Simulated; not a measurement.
# Cl8Li2Co3, PBE +U: a self-consistent calculation at fixed positions

Program: an electronic-structure code (development build), plane waves with its own PAW datasets. The cell is a known structure type with other elements put in, at an estimated volume. It was generated, and needn't be a real material.

## Input

Lengths are in Å, energies in eV and positions fractional. Keys for the starting density, mixing and convergence are left out.

```yaml
crystal:
  lattice:
    - [3.56436324, 6.17365801, 0.0]
    - [-3.56436324, 6.17365801, 0.0]
    - [0.0, -4.11577234, 6.30440389]
  atoms:
    - { symbol: Cl, position: [0.10064, 0.57897, 0.78025] }
    - { symbol: Cl, position: [0.10064, 0.10064, 0.78025] }
    - { symbol: Cl, position: [0.57897, 0.10064, 0.78025] }
    - { symbol: Cl, position: [0.89936, 0.42103, 0.21975] }
    - { symbol: Cl, position: [0.42103, 0.89936, 0.21975] }
    - { symbol: Cl, position: [0.89936, 0.89936, 0.21975] }
    - { symbol: Li, position: [0.15772, 0.15772, 0.47316] }
    - { symbol: Li, position: [0.84228, 0.84228, 0.52684] }
    - { symbol: Cl, position: [0.40525, 0.40525, 0.21575] }
    - { symbol: Cl, position: [0.59475, 0.59475, 0.78425] }
    - { symbol: Co, position: [0.5, 0.5, 0.0], spin: 3.0 }
    - { symbol: Co, position: [0.0, 0.5, 0.0], spin: 3.0 }
    - { symbol: Co, position: [0.5, 0.0, 0.0], spin: 3.0 }
kpoints:
  mp_grid: { grid: [3, 3, 3], shift: [0.0, 0.0, 0.5] }
magnetization:
  spin_polarized: true
scf:
  occupations: { method: methfessel_paxton, width: 0.0661 }
  lower_state_search: "off"
hamiltonian:
  pseudopotentials: { kind: paw }
  xc: pbe
  hubbard:
    projectors: atomic
    sites: [{ species: Co, l: d, u: 2.88, j: 0.65 }]
basis:
  ecutwfc: 420
```

## Result

- Free energy: -24434.7190 eV per cell, -1879.5938 eV per atom (its zero depends on the PAW datasets)
- Energy extrapolated to zero smearing: -24434.7190 eV per cell
- Valence electrons: 113
- k-points at the start of the run: 6
- Spin: collinear
- Total spin moment of the cell: about 9.0 μB

Electrons near each atom are the smooth valence density's integral over a sphere (radii in Å: Cl 1.28, Li 1.40, Co 1.39). The spheres may overlap, only waves up to 11 Å⁻¹ are summed, and the values aren't ionic charges. The spin moments are the program's own, from other spheres that don't overlap.

| Atom | Electrons | Spin moment, μB |
|---|---|---|
| Cl 1 | 6.26 | 0.08 |
| Cl 2 | 6.26 | 0.08 |
| Cl 3 | 6.26 | 0.08 |
| Cl 4 | 6.26 | 0.08 |
| Cl 5 | 6.26 | 0.08 |
| Cl 6 | 6.26 | 0.08 |
| Li 7 | 2.35 | 0.01 |
| Li 8 | 2.35 | 0.01 |
| Cl 9 | 6.26 | 0.12 |
| Cl 10 | 6.26 | 0.12 |
| Co 11 | 16.09 | 2.60 |
| Co 12 | 16.09 | 2.60 |
| Co 13 | 16.09 | 2.60 |

Long-wave Fourier components of the smooth valence density, as its integral over the cell times exp(-iG·r), in electrons:

| h k l | d, Å | Re | Im |
|---|---|---|---|
| 0 0 1 | 6.304 | 51.2 | 0.00 |
| 0 1 0 | 5.869 | -13.7 | 0.00 |
| 1 0 0 | 5.869 | -13.7 | 0.00 |
| 1 1 -1 | 5.869 | -13.7 | 0.00 |
| 0 1 -1 | 5.170 | -18.8 | 0.00 |
| 1 1 0 | 5.170 | -18.8 | 0.00 |
| 1 0 -1 | 5.170 | -18.8 | 0.00 |
| 0 1 1 | 3.754 | -15.2 | 0.00 |
| 1 0 1 | 3.754 | -15.2 | 0.00 |
| 1 1 -2 | 3.754 | -15.2 | 0.00 |
| 1 2 -1 | 3.564 | -9.24 | 0.00 |
| 1 -1 0 | 3.564 | -9.24 | 0.00 |
| 2 1 -1 | 3.564 | -9.24 | 0.00 |
| 1 1 1 | 3.225 | -11.6 | 0.00 |

This state isn't known to be the ground state.
